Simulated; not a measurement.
# Si2Pr, PBE: a self-consistent calculation at fixed positions

Program: an electronic-structure code (development build), plane waves with its own PAW datasets. The cell is a known structure type with other elements put in, then strained and with its atoms displaced. It was generated, and needn't be a real material.

## Input

Lengths are in Å, energies in eV and positions fractional. Keys for the starting density, mixing and convergence are left out.

```yaml
crystal:
  lattice:
    - [2.018354, 3.199966, 0.034096]
    - [-1.929974, 3.14894, 0.024887]
    - [0.011565, 0.042769, 5.084806]
  atoms:
    - { symbol: Si, position: [0.305151, 0.366672, 0.504561] }
    - { symbol: Si, position: [0.651663, 0.705884, 0.503378] }
    - { symbol: Pr, position: [0.014865, 0.014803, 0.010055] }
kpoints:
  mp_grid: { grid: [5, 5, 4], shift: [0.5, 0.0, 0.5] }
magnetization:
  spin_polarized: false
scf:
  occupations: { method: fermi_dirac }
  lower_state_search: "off"
hamiltonian:
  pseudopotentials: { kind: paw }
  xc: pbe
basis:
  ecutwfc: 420
```

## Result

- Free energy: -8206.6631 eV per cell, -2735.5544 eV per atom (its zero depends on the PAW datasets)
- Energy extrapolated to zero smearing: -8206.4638 eV per cell
- Valence electrons: 21
- k-points at the start of the run: 50
- Spin: not polarised

Electrons near each atom are the smooth valence density's integral over a sphere (radii in Å: Si 1.40, Pr 1.40). The spheres may overlap, only waves up to 11 Å⁻¹ are summed, and the values aren't ionic charges.

| Atom | Electrons |
|---|---|
| Si 1 | 3.83 |
| Si 2 | 3.83 |
| Pr 3 | 10.42 |

Long-wave Fourier components of the smooth valence density, as its integral over the cell times exp(-iG·r), in electrons:

| h k l | d, Å | Re | Im |
|---|---|---|---|
| 0 0 1 | 5.084 | 4.13 | -0.47 |
| 1 0 0 | 3.393 | 5.11 | -0.82 |
| 0 1 0 | 3.312 | 4.97 | -0.27 |
| 1 1 0 | 3.173 | 4.46 | -0.98 |
| 1 0 1 | 2.839 | 5.97 | -0.71 |
| 1 0 -1 | 2.805 | 5.86 | -0.02 |
| 0 1 1 | 2.782 | 5.74 | -0.99 |
| 0 1 -1 | 2.768 | 5.73 | -0.30 |
| 1 1 1 | 2.713 | 5.48 | -1.28 |
| 1 1 -1 | 2.671 | 5.41 | -0.62 |
| 0 0 2 | 2.542 | 5.38 | -0.60 |
| 1 0 2 | 2.047 | 2.50 | -0.58 |
| 0 1 2 | 2.022 | 2.44 | -0.54 |
| 1 0 -2 | 2.022 | 2.49 | 0.08 |

This state isn't known to be the ground state.
